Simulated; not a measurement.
# F8B4Se4, a composed functional: a self-consistent calculation at fixed positions

Program: an electronic-structure code (development build), plane waves with its own PAW datasets. The cell is a known structure type with other elements put in, at an estimated volume. It was generated, and needn't be a real material.

## Input

Lengths are in Å, energies in eV and positions fractional. Keys for the starting density, mixing and convergence are left out.

```yaml
crystal:
  lattice:
    - [5.62658, 0.0, 0.0]
    - [0.0, 7.429077, 0.0]
    - [0.0, 0.0, 6.214134]
  atoms:
    - { symbol: F, position: [0.15, 0.399, 0.283] }
    - { symbol: F, position: [0.85, 0.601, 0.783] }
    - { symbol: F, position: [0.35, 0.399, 0.783] }
    - { symbol: F, position: [0.65, 0.601, 0.283] }
    - { symbol: B, position: [0.246, 0.095, 0.115] }
    - { symbol: B, position: [0.754, 0.905, 0.615] }
    - { symbol: B, position: [0.254, 0.095, 0.615] }
    - { symbol: B, position: [0.746, 0.905, 0.115] }
    - { symbol: Se, position: [0.038, 0.1917, 0.25] }
    - { symbol: Se, position: [0.962, 0.8083, 0.75] }
    - { symbol: Se, position: [0.462, 0.1917, 0.75] }
    - { symbol: Se, position: [0.538, 0.8083, 0.25] }
    - { symbol: F, position: [0.883, 0.273, 0.034] }
    - { symbol: F, position: [0.117, 0.727, 0.534] }
    - { symbol: F, position: [0.617, 0.273, 0.534] }
    - { symbol: F, position: [0.383, 0.727, 0.034] }
kpoints:
  mp_grid: { grid: [3, 3, 3], shift: [0.0, 0.5, 0.0] }
magnetization:
  spin_polarized: false
scf:
  occupations: { method: fermi_dirac, width: 0.0197 }
  lower_state_search: "off"
hamiltonian:
  pseudopotentials: { kind: paw }
  xc: { exchange: slater, correlation: pbe }
basis:
  ecutwfc: 420
```

## Result

- Free energy: -28208.3815 eV per cell, -1763.0238 eV per atom (its zero depends on the PAW datasets)
- Energy extrapolated to zero smearing: -28208.3779 eV per cell
- Valence electrons: 132
- k-points at the start of the run: 8
- Spin: not polarised

Electrons near each atom are the smooth valence density's integral over a sphere (radii in Å: F 0.96, B 1.15, Se 1.40). The spheres may overlap, only waves up to 11 Å⁻¹ are summed, and the values aren't ionic charges.

| Atom | Electrons |
|---|---|
| F 1 | 6.75 |
| F 2 | 6.75 |
| F 3 | 6.75 |
| F 4 | 6.75 |
| B 5 | 3.04 |
| B 6 | 3.04 |
| B 7 | 3.04 |
| B 8 | 3.04 |
| Se 9 | 16.87 |
| Se 10 | 16.87 |
| Se 11 | 16.87 |
| Se 12 | 16.87 |
| F 13 | 6.73 |
| F 14 | 6.73 |
| F 15 | 6.73 |
| F 16 | 6.73 |

Long-wave Fourier components of the smooth valence density, as its integral over the cell times exp(-iG·r), in electrons:

| h k l | d, Å | Re | Im |
|---|---|---|---|
| 0 1 0 | 7.429 | 4.06 | 0.00 |
| 1 1 0 | 4.485 | -11.3 | 0.00 |
| 1 -1 0 | 4.485 | 11.3 | 0.00 |
| 0 2 0 | 3.715 | -48.4 | 0.00 |
| 1 1 1 | 3.637 | -54.6 | -15.2 |
| 1 1 -1 | 3.637 | 54.6 | -15.2 |
| 1 -1 1 | 3.637 | 54.6 | 15.2 |
| 1 -1 -1 | 3.637 | -54.6 | 15.2 |
| 0 0 2 | 3.107 | -42.9 | -5.31 |
| 1 2 0 | 3.100 | 0.78 | 0.00 |
| 1 -2 0 | 3.100 | -0.78 | 0.00 |
| 0 1 2 | 2.866 | -1.95 | -9.18 |
| 0 1 -2 | 2.866 | -1.95 | 9.18 |
| 2 0 0 | 2.813 | 27.7 | 0.00 |

This state isn't known to be the ground state.
